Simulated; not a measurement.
# Eu2Rh6B4, PBE: a self-consistent calculation at fixed positions

Program: an electronic-structure code (development build), plane waves with its own PAW datasets. The cell matches entry 1510676 of the Crystallography Open Database, at 0.996 times its volume per atom.

## Input

Lengths are in Å, energies in eV and positions fractional. Keys for the starting density, mixing and convergence are left out.

```yaml
crystal:
  lattice:
    - [5.60862784, 0.0, 2.85924172]
    - [-2.80431392, 4.85721552, 0.0]
    - [5.60862784, 0.0, -2.85924172]
  atoms:
    - { symbol: Eu, position: [0.0, 0.0, 0.0] }
    - { symbol: Eu, position: [0.5, 0.0, 0.5] }
    - { symbol: Rh, position: [0.0, 0.0, 0.5] }
    - { symbol: Rh, position: [0.5, 0.0, 0.0] }
    - { symbol: Rh, position: [0.0, 0.5, 0.5] }
    - { symbol: Rh, position: [0.5, 0.5, 0.0] }
    - { symbol: Rh, position: [0.25, 0.5, 0.75] }
    - { symbol: Rh, position: [0.75, 0.5, 0.25] }
    - { symbol: B, position: [0.16665, 0.6667, 0.16665] }
    - { symbol: B, position: [0.66665, 0.6667, 0.66665] }
    - { symbol: B, position: [0.3333, 0.3333, 0.3333] }
    - { symbol: B, position: [0.8333, 0.3333, 0.8333] }
kpoints:
  mp_grid: { grid: [4, 4, 4], shift: [0.5, 0.0, 0.5] }
magnetization:
  spin_polarized: true
scf:
  occupations: { method: gaussian, width: 0.0113 }
hamiltonian:
  pseudopotentials: { kind: paw }
  xc: pbe
basis:
  ecutwfc: 420
```

## Result

- Free energy: -56581.1037 eV per cell, -4715.0920 eV per atom (its zero depends on the PAW datasets)
- Energy extrapolated to zero smearing: -56581.1032 eV per cell
- Valence electrons: 148
- k-points at the start of the run: 32 (the crystal's symmetry wasn't imposed)
- Spin: collinear
- Total spin moment of the cell: about -13.6 μB

Electrons near each atom are the smooth valence density's integral over a sphere (radii in Å: Eu 1.40, Rh 1.40, B 1.15). The spheres may overlap, only waves up to 11 Å⁻¹ are summed, and the values aren't ionic charges. The spin moments are the program's own, from other spheres that don't overlap.

| Atom | Electrons | Spin moment, μB |
|---|---|---|
| Eu 1 | 15.00 | -6.66 |
| Eu 2 | 15.00 | -6.66 |
| Rh 3 | 16.69 | 0.03 |
| Rh 4 | 16.69 | 0.03 |
| Rh 5 | 16.69 | 0.03 |
| Rh 6 | 16.69 | 0.03 |
| Rh 7 | 16.69 | 0.04 |
| Rh 8 | 16.69 | 0.04 |
| B 9 | 3.16 | 0.01 |
| B 10 | 3.16 | 0.01 |
| B 11 | 3.16 | 0.01 |
| B 12 | 3.16 | 0.01 |

Long-wave Fourier components of the smooth valence density, as its integral over the cell times exp(-iG·r), in electrons:

| h k l | d, Å | Re | Im |
|---|---|---|---|
| 0 1 0 | 4.857 | -6.02 | 0.00 |
| 1 0 1 | 4.857 | -6.00 | 0.00 |
| 1 -1 1 | 4.857 | -6.02 | 0.00 |
| 1 0 -1 | 2.859 | -37.9 | 0.00 |
| 1 1 1 | 2.804 | 2.61 | 0.00 |
| 1 -2 1 | 2.804 | 2.59 | 0.00 |
| 2 -1 2 | 2.804 | 2.61 | 0.00 |
| 1 1 -1 | 2.464 | 31.6 | 0.00 |
| 1 -1 -1 | 2.464 | 31.6 | 0.00 |
| 0 0 2 | 2.464 | 31.6 | 0.00 |
| 0 1 -2 | 2.464 | 31.6 | 0.00 |
| 2 0 0 | 2.464 | 31.6 | 0.00 |
| 2 -1 0 | 2.464 | 31.6 | 0.00 |
| 0 2 0 | 2.429 | 65.6 | 0.00 |

This state isn't known to be the ground state.
